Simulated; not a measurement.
# Sb4Hg6K2, a composed functional: a self-consistent calculation at fixed positions

Program: an electronic-structure code (development build), plane waves with its own PAW datasets. The cell is a crystal's, with a point defect. It was generated, and needn't be a real material.

## Input

Lengths are in Å, energies in eV and positions fractional. Keys for the starting density, mixing and convergence are left out.

```yaml
crystal:
  lattice:
    - [3.692021, 6.389398, 0.033456]
    - [-3.7182, 6.404512, 0.03009]
    - [-3.706005, 2.177683, 7.681683]
  atoms:
    - { symbol: Sb, position: [0.000952, 0.493342, 0.011496] }
    - { symbol: Hg, position: [0.484532, 0.018549, 0.992254] }
    - { symbol: Sb, position: [0.497701, 0.505374, 0.006439] }
    - { symbol: Sb, position: [0.001395, 0.003747, 0.011047] }
    - { symbol: K, position: [0.156233, 0.657233, 0.515366] }
    - { symbol: K, position: [0.819919, 0.322793, 0.496508] }
    - { symbol: Hg, position: [0.120751, 0.754505, 0.859059] }
    - { symbol: Hg, position: [0.106925, 0.286155, 0.855452] }
    - { symbol: Hg, position: [0.590524, 0.285364, 0.845545] }
    - { symbol: Hg, position: [0.842778, 0.276233, 0.139426] }
    - { symbol: Hg, position: [0.3954, 0.714359, 0.158015] }
    - { symbol: Sb, position: [0.863825, 0.737889, 0.134417] }
kpoints:
  mp_grid: { grid: [3, 3, 3], shift: [0.0, 0.0, 0.5] }
magnetization:
  spin_polarized: false
scf:
  occupations: { method: fermi_dirac }
  lower_state_search: "off"
hamiltonian:
  pseudopotentials: { kind: paw }
  xc: { exchange: r2scan, correlation: pbesol }
basis:
  ecutwfc: 500
```

## Result

- Free energy: -112156.0797 eV per cell, -9346.3400 eV per atom (its zero depends on the PAW datasets)
- Energy extrapolated to zero smearing: -112155.9818 eV per cell
- Valence electrons: 198
- k-points at the start of the run: 14
- Spin: not polarised

Electrons near each atom are the smooth valence density's integral over a sphere (radii in Å: Sb 1.40, Hg 1.40, K 1.40). The spheres may overlap, only waves up to 11 Å⁻¹ are summed, and the values aren't ionic charges.

| Atom | Electrons |
|---|---|
| Sb 1 | 14.08 |
| Hg 2 | 19.30 |
| Sb 3 | 14.16 |
| Sb 4 | 13.91 |
| K 5 | 7.85 |
| K 6 | 7.85 |
| Hg 7 | 19.17 |
| Hg 8 | 19.23 |
| Hg 9 | 19.13 |
| Hg 10 | 19.42 |
| Hg 11 | 19.17 |
| Sb 12 | 13.79 |

Long-wave Fourier components of the smooth valence density, as its integral over the cell times exp(-iG·r), in electrons:

| h k l | d, Å | Re | Im |
|---|---|---|---|
| 0 0 1 | 7.673 | 108 | 3.30 |
| 0 1 1 | 6.194 | 27.2 | -2.93 |
| 1 0 0 | 6.176 | 18.7 | -1.49 |
| 1 1 0 | 6.147 | 30.4 | -1.39 |
| 1 1 1 | 5.615 | -21.5 | -7.84 |
| 0 1 0 | 5.599 | -17.5 | -6.92 |
| 1 0 -1 | 5.580 | -19.7 | -6.27 |
| 0 1 2 | 4.295 | 26.8 | 2.19 |
| 1 0 1 | 4.292 | 18.4 | 2.59 |
| 1 1 -1 | 4.257 | 24.9 | 2.96 |
| 0 0 2 | 3.836 | 35.6 | 0.71 |
| 1 1 2 | 3.754 | -28.5 | -4.90 |
| 0 1 -1 | 3.735 | -17.2 | -4.85 |
| 1 0 -2 | 3.727 | -18.3 | -1.16 |

This state isn't known to be the ground state.
